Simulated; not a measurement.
# WCu2S4, a composed functional: a self-consistent calculation at fixed positions

Program: an electronic-structure code (development build), plane waves with its own PAW datasets. The cell is strained, with displaced atoms. It was generated, and needn't be a real material.

## Input

Lengths are in Å, energies in eV and positions fractional. Keys for the starting density, mixing and convergence are left out.

```yaml
crystal:
  lattice:
    - [-0.134631, 5.372336, -0.236503]
    - [5.50324, -0.134631, -0.004741]
    - [2.688689, 2.837549, -5.10773]
  atoms:
    - { symbol: W, position: [0.991254, 0.004233, 0.003349] }
    - { symbol: Cu, position: [0.973675, 0.496922, 0.016884] }
    - { symbol: Cu, position: [0.527812, 0.011153, 0.982836] }
    - { symbol: S, position: [0.362681, 0.351795, 0.758596] }
    - { symbol: S, position: [0.634823, 0.116679, 0.241571] }
    - { symbol: S, position: [0.871982, 0.866037, 0.765941] }
    - { symbol: S, position: [0.129762, 0.661201, 0.224179] }
kpoints:
  mp_grid: { grid: [4, 4, 4], shift: [0.5, 0.5, 0.5] }
magnetization:
  spin_polarized: false
scf:
  occupations: { method: fermi_dirac }
  lower_state_search: "off"
hamiltonian:
  pseudopotentials: { kind: paw }
  xc: { exchange: { rpw86: 0.52, rpbe: 0.48 }, correlation: lyp }
basis:
  ecutwfc: 420
```

## Result

- Free energy: -27353.2298 eV per cell, -3907.6043 eV per atom (its zero depends on the PAW datasets)
- Energy extrapolated to zero smearing: -27353.2295 eV per cell
- Valence electrons: 76
- k-points at the start of the run: 32
- Spin: not polarised

Electrons near each atom are the smooth valence density's integral over a sphere (radii in Å: W 1.40, Cu 1.40, S 1.32). The spheres may overlap, only waves up to 11 Å⁻¹ are summed, and the values aren't ionic charges.

| Atom | Electrons |
|---|---|
| W 1 | 13.15 |
| Cu 2 | 19.00 |
| Cu 3 | 19.17 |
| S 4 | 5.67 |
| S 5 | 5.77 |
| S 6 | 5.56 |
| S 7 | 5.57 |

Long-wave Fourier components of the smooth valence density, as its integral over the cell times exp(-iG·r), in electrons:

| h k l | d, Å | Re | Im |
|---|---|---|---|
| 0 0 1 | 4.973 | 46.1 | -0.16 |
| 1 0 1 | 4.896 | 11.4 | 2.41 |
| 0 1 1 | 4.822 | 11.5 | 1.54 |
| 0 1 0 | 4.801 | 11.7 | -1.24 |
| 1 0 0 | 4.549 | 10.5 | 6.14 |
| 1 -1 0 | 3.934 | -22.5 | -0.58 |
| 1 1 1 | 3.743 | -22.4 | 0.28 |
| 1 -1 1 | 3.181 | -22.2 | 11.2 |
| 1 1 2 | 3.088 | -21.5 | -10.3 |
| 1 -1 -1 | 2.998 | -21.3 | -10.3 |
| 1 0 2 | 2.936 | 6.51 | -1.36 |
| 1 1 0 | 2.902 | -21.1 | 10.8 |
| 0 1 2 | 2.845 | 6.53 | 4.54 |
| 0 1 -1 | 2.833 | 6.11 | -3.66 |

This state isn't known to be the ground state.
